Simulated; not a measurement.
# Ge8Li8, PBE: a self-consistent calculation at fixed positions

Program: an electronic-structure code (development build), plane waves with its own PAW datasets. The cell is strained, with displaced atoms. It was generated, and needn't be a real material.

## Input

Lengths are in Å, energies in eV and positions fractional. Keys for the starting density, mixing and convergence are left out.

```yaml
crystal:
  lattice:
    - [-0.038196, -0.015835, 5.639881]
    - [4.846377, -4.767517, 2.801067]
    - [4.909211, 4.792156, -2.865545]
  atoms:
    - { symbol: Ge, position: [0.559763, 0.208148, 0.047097] }
    - { symbol: Ge, position: [0.13555, 0.473949, 0.157866] }
    - { symbol: Ge, position: [0.168914, 0.351352, 0.4544] }
    - { symbol: Ge, position: [0.968277, 0.078944, 0.298572] }
    - { symbol: Ge, position: [0.389802, 0.832877, 0.950913] }
    - { symbol: Ge, position: [0.812735, 0.560503, 0.869488] }
    - { symbol: Ge, position: [0.850254, 0.606397, 0.563276] }
    - { symbol: Ge, position: [0.941039, 0.93886, 0.65361] }
    - { symbol: Li, position: [0.965266, 0.229972, 0.94401] }
    - { symbol: Li, position: [0.604755, 0.574926, 0.173686] }
    - { symbol: Li, position: [0.702053, 0.286541, 0.541264] }
    - { symbol: Li, position: [0.501973, 0.974956, 0.327298] }
    - { symbol: Li, position: [0.059594, 0.815519, 0.012803] }
    - { symbol: Li, position: [0.392373, 0.443146, 0.836053] }
    - { symbol: Li, position: [0.346885, 0.69357, 0.440024] }
    - { symbol: Li, position: [0.447103, 0.088757, 0.687092] }
kpoints:
  mp_grid: { grid: [4, 3, 3], shift: [0.5, 0.5, 0.5] }
magnetization:
  spin_polarized: false
scf:
  occupations: { method: methfessel_paxton, width: 0.0693 }
  lower_state_search: "off"
hamiltonian:
  pseudopotentials: { kind: paw }
  xc: pbe
basis:
  ecutwfc: 420
```

## Result

- Free energy: -35998.1758 eV per cell, -2249.8860 eV per atom (its zero depends on the PAW datasets)
- Energy extrapolated to zero smearing: -35998.1764 eV per cell
- Valence electrons: 136
- k-points at the start of the run: 18
- Spin: not polarised

Electrons near each atom are the smooth valence density's integral over a sphere (radii in Å: Ge 1.40, Li 1.40). The spheres may overlap, only waves up to 11 Å⁻¹ are summed, and the values aren't ionic charges.

| Atom | Electrons |
|---|---|
| Ge 1 | 13.04 |
| Ge 2 | 13.24 |
| Ge 3 | 13.15 |
| Ge 4 | 13.04 |
| Ge 5 | 12.95 |
| Ge 6 | 13.28 |
| Ge 7 | 13.10 |
| Ge 8 | 12.92 |
| Li 9 | 2.96 |
| Li 10 | 2.90 |
| Li 11 | 2.81 |
| Li 12 | 2.66 |
| Li 13 | 3.13 |
| Li 14 | 3.08 |
| Li 15 | 2.75 |
| Li 16 | 2.84 |

Long-wave Fourier components of the smooth valence density, as its integral over the cell times exp(-iG·r), in electrons:

| h k l | d, Å | Re | Im |
|---|---|---|---|
| 0 0 1 | 6.839 | 5.49 | -1.12 |
| 0 1 0 | 6.805 | -9.49 | -3.25 |
| 1 0 -1 | 4.911 | -9.10 | -0.43 |
| 0 1 1 | 4.877 | -21.3 | 2.92 |
| 1 1 -1 | 4.867 | -0.23 | -0.62 |
| 1 1 0 | 4.854 | -12.5 | 1.29 |
| 1 0 0 | 4.843 | 21.8 | 3.87 |
| 0 1 -1 | 4.772 | 19.4 | 2.78 |
| 1 0 -2 | 3.470 | -20.5 | 2.23 |
| 1 -1 -1 | 3.452 | -51.1 | -11.9 |
| 1 1 -2 | 3.435 | -44.3 | -4.20 |
| 1 1 1 | 3.421 | 12.7 | -5.90 |
| 1 2 0 | 3.421 | 60.4 | 4.45 |
| 0 0 2 | 3.420 | 18.2 | -2.78 |

This state isn't known to be the ground state.
